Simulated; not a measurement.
# LaCo2B2, PBE +U: a self-consistent calculation at fixed positions

Program: an electronic-structure code (development build), plane waves with its own PAW datasets. The cell is strained, with displaced atoms. It was generated, and needn't be a real material.

## Input

Lengths are in Å, energies in eV and positions fractional. Keys for the starting density, mixing and convergence are left out.

```yaml
crystal:
  lattice:
    - [-0.003956, 3.653136, -0.000572]
    - [3.652835, -0.003956, 0.002477]
    - [1.82094, 1.825398, -5.163992]
  atoms:
    - { symbol: La, position: [0.97042, 0.986008, 0.0068] }
    - { symbol: Co, position: [0.729234, 0.258685, 0.508681] }
    - { symbol: Co, position: [0.224767, 0.793793, 0.46941] }
    - { symbol: B, position: [0.377265, 0.360238, 0.253988] }
    - { symbol: B, position: [0.600547, 0.675284, 0.724419] }
kpoints:
  mp_grid: { grid: [5, 5, 4], shift: [0.0, 0.0, 0.5] }
magnetization:
  spin_polarized: false
scf:
  occupations: { method: methfessel_paxton, width: 0.2886 }
  lower_state_search: "off"
hamiltonian:
  pseudopotentials: { kind: paw }
  xc: pbe
  hubbard:
    projectors: all-electron-ortho-atomic
    sites: [{ species: Co, l: d, u_eff: 3.42 }]
basis:
  ecutwfc: 420
```

## Result

- Free energy: -16809.4876 eV per cell, -3361.8975 eV per atom (its zero depends on the PAW datasets)
- Energy extrapolated to zero smearing: -16809.4894 eV per cell
- Valence electrons: 51
- k-points at the start of the run: 50
- Spin: not polarised

Electrons near each atom are the smooth valence density's integral over a sphere (radii in Å: La 1.40, Co 1.39, B 1.15). The spheres may overlap, only waves up to 11 Å⁻¹ are summed, and the values aren't ionic charges.

| Atom | Electrons |
|---|---|
| La 1 | 8.31 |
| Co 2 | 17.02 |
| Co 3 | 17.04 |
| B 4 | 2.69 |
| B 5 | 2.62 |

Eigenvalues of the Hubbard occupation matrices (for one spin):

- Co 2 3d: 0.70 0.78 0.79 0.82 0.86
- Co 3 3d: 0.70 0.76 0.81 0.82 0.86

Long-wave Fourier components of the smooth valence density, as its integral over the cell times exp(-iG·r), in electrons:

| h k l | d, Å | Re | Im |
|---|---|---|---|
| 0 0 1 | 5.165 | -23.2 | -2.45 |
| 0 1 0 | 3.445 | 6.14 | 0.15 |
| 1 0 1 | 3.444 | -0.58 | -0.32 |
| 1 0 0 | 3.444 | 2.71 | 0.79 |
| 0 1 1 | 3.442 | 2.74 | 0.32 |
| 1 -1 0 | 2.586 | -17.0 | -6.38 |
| 0 0 2 | 2.583 | 23.1 | 2.56 |
| 1 1 1 | 2.580 | -18.2 | -0.40 |
| 0 1 -1 | 2.507 | -0.80 | 1.29 |
| 1 0 2 | 2.506 | 10.0 | 2.26 |
| 1 0 -1 | 2.505 | 6.50 | 0.81 |
| 0 1 2 | 2.504 | 0.94 | 0.14 |
| 1 -1 1 | 2.313 | 21.1 | 7.69 |
| 1 -1 -1 | 2.311 | 23.4 | 5.48 |

This state isn't known to be the ground state.
